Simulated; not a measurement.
# Ge6Tm3, r2SCAN: a self-consistent calculation at fixed positions

Program: an electronic-structure code (development build), plane waves with its own PAW datasets. The cell is a known structure type with other elements put in, at an estimated volume. It was generated, and needn't be a real material.

## Input

Lengths are in Å, energies in eV and positions fractional. Keys for the starting density, mixing and convergence are left out.

```yaml
crystal:
  lattice:
    - [2.557497, 4.429711, 0.0]
    - [-2.557497, 4.429711, 0.0]
    - [0.0, 0.0, 6.971224]
  atoms:
    - { symbol: Ge, position: [0.164, 0.164, 0.5] }
    - { symbol: Ge, position: [0.836, 0.328, 0.83333] }
    - { symbol: Ge, position: [0.672, 0.164, 0.16667] }
    - { symbol: Ge, position: [0.836, 0.836, 0.5] }
    - { symbol: Ge, position: [0.164, 0.672, 0.83333] }
    - { symbol: Ge, position: [0.328, 0.836, 0.16667] }
    - { symbol: Tm, position: [0.5, 0.5, 0.5] }
    - { symbol: Tm, position: [0.5, 0.0, 0.83333] }
    - { symbol: Tm, position: [0.0, 0.5, 0.16667] }
kpoints:
  mp_grid: { grid: [4, 4, 3], shift: [0.0, 0.0, 0.5] }
magnetization:
  spin_polarized: false
scf:
  occupations: { method: fermi_dirac, width: 0.1307 }
  lower_state_search: standard
hamiltonian:
  pseudopotentials: { kind: paw }
  xc: r2scan
basis:
  ecutwfc: 500
```

## Result

- Free energy: -64584.6324 eV per cell, -7176.0703 eV per atom (its zero depends on the PAW datasets)
- Energy extrapolated to zero smearing: -64583.9502 eV per cell
- Valence electrons: 153
- k-points at the start of the run: 8
- Spin: not polarised

Electrons near each atom are the smooth valence density's integral over a sphere (radii in Å: Ge 1.40, Tm 1.40). The spheres may overlap, only waves up to 11 Å⁻¹ are summed, and the values aren't ionic charges.

| Atom | Electrons |
|---|---|
| Ge 1 | 13.05 |
| Ge 2 | 13.05 |
| Ge 3 | 13.05 |
| Ge 4 | 13.05 |
| Ge 5 | 13.05 |
| Ge 6 | 13.05 |
| Tm 7 | 21.13 |
| Tm 8 | 21.13 |
| Tm 9 | 21.13 |

Long-wave Fourier components of the smooth valence density, as the integral over the cell of the density times exp(-iG·r), in electrons:

| h k l | d, Å | Re | Im |
|---|---|---|---|
| 0 1 0 | 4.430 | -5.94 | 0.00 |
| 1 0 0 | 4.430 | -5.94 | 0.00 |
| 1 1 0 | 4.430 | -5.94 | 0.00 |
| 0 1 1 | 3.739 | 6.99 | 12.1 |
| 0 1 -1 | 3.739 | 6.99 | -12.1 |
| 1 0 1 | 3.739 | 6.99 | -12.1 |
| 1 0 -1 | 3.739 | 6.99 | 12.1 |
| 1 1 1 | 3.739 | -14.0 | 0.00 |
| 1 1 -1 | 3.739 | -14.0 | 0.00 |
| 0 1 2 | 2.739 | -5.82 | 10.1 |
| 0 1 -2 | 2.739 | -5.82 | -10.1 |
| 1 0 2 | 2.739 | -5.82 | -10.1 |
| 1 0 -2 | 2.739 | -5.82 | 10.1 |
| 1 1 2 | 2.739 | 11.6 | 0.00 |

This state isn't known to be the ground state. Spin polarisation was switched off, and a magnetic state may lie much lower.
